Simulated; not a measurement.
# O2Si4Bi4, a composed functional: a self-consistent calculation at fixed positions

Program: an electronic-structure code (development build), plane waves with its own PAW datasets. The cell is a known structure type with other elements put in, then strained and with its atoms displaced. It was generated, and needn't be a real material.

## Input

Lengths are in Å, energies in eV and positions fractional. Keys for the starting density, mixing and convergence are left out.

```yaml
crystal:
  lattice:
    - [5.827682, 3.430305, 0.068821]
    - [5.786053, -3.362753, 0.019999]
    - [-0.048431, -0.043199, -6.163603]
  atoms:
    - { symbol: O, position: [0.213297, 0.762377, 0.770736] }
    - { symbol: O, position: [0.791642, 0.211746, 0.247164] }
    - { symbol: Si, position: [0.34493, 0.011488, 0.69877] }
    - { symbol: Si, position: [0.676774, 0.977598, 0.187104] }
    - { symbol: Si, position: [0.000106, 0.660925, 0.714697] }
    - { symbol: Si, position: [0.014329, 0.318894, 0.188539] }
    - { symbol: Bi, position: [0.337541, 0.074685, 0.35869] }
    - { symbol: Bi, position: [0.650985, 0.899108, 0.853976] }
    - { symbol: Bi, position: [0.874648, 0.667757, 0.370318] }
    - { symbol: Bi, position: [0.077637, 0.351088, 0.850518] }
kpoints:
  mp_grid: { grid: [2, 2, 2], shift: [0, 0, 0] }
magnetization:
  spin_polarized: false
scf:
  occupations: { method: cold, width: 0.1308 }
hamiltonian:
  pseudopotentials: { kind: paw }
  xc:
    exchange: pbe
    correlation: pbe
    exx: [{ coeff: 0.204, omega: 1.146 }, { coeff: 0.099 }]
basis:
  ecutwfc: 420
```

## Result

The hybrid ran on the mesh above. Its free energy and density were then corrected to a 3×3×3 mesh, by adding the change that a PBE run showed between the two meshes.

- Free energy: -53246.4374 eV per cell, -5324.6437 eV per atom (its zero depends on the PAW datasets)
- Valence electrons: 88
- k-points at the start of the run: 8
- Spin: not polarised

Electrons near each atom are the smooth valence density's integral over a sphere (radii in Å: O 0.95, Si 1.40, Bi 1.40). The spheres may overlap, only waves up to 11 Å⁻¹ are summed, and the values aren't ionic charges.

| Atom | Electrons |
|---|---|
| O 1 | 5.53 |
| O 2 | 5.53 |
| Si 3 | 4.67 |
| Si 4 | 4.46 |
| Si 5 | 4.77 |
| Si 6 | 4.34 |
| Bi 7 | 13.65 |
| Bi 8 | 13.84 |
| Bi 9 | 13.64 |
| Bi 10 | 13.79 |

Long-wave Fourier components of the smooth valence density, as its integral over the cell times exp(-iG·r), in electrons:

| h k l | d, Å | Re | Im |
|---|---|---|---|
| 0 0 1 | 6.163 | -0.02 | 1.39 |
| 1 0 0 | 5.893 | 11.4 | 2.34 |
| 0 1 0 | 5.833 | 12.1 | 2.72 |
| 1 1 0 | 5.806 | -39.9 | -3.93 |
| 1 0 -1 | 4.302 | -8.30 | 2.18 |
| 1 1 -1 | 4.259 | 3.90 | 2.71 |
| 0 1 1 | 4.245 | -9.14 | -7.64 |
| 0 1 -1 | 4.227 | 7.59 | -1.92 |
| 1 0 1 | 4.217 | 9.52 | 4.54 |
| 1 1 1 | 4.194 | -0.78 | -0.50 |
| 1 -1 0 | 3.396 | -10.7 | 1.31 |
| 2 1 0 | 3.380 | -13.5 | -3.36 |
| 1 2 0 | 3.346 | -16.1 | -3.42 |
| 0 0 2 | 3.081 | -19.2 | 30.0 |

This state isn't known to be the ground state.
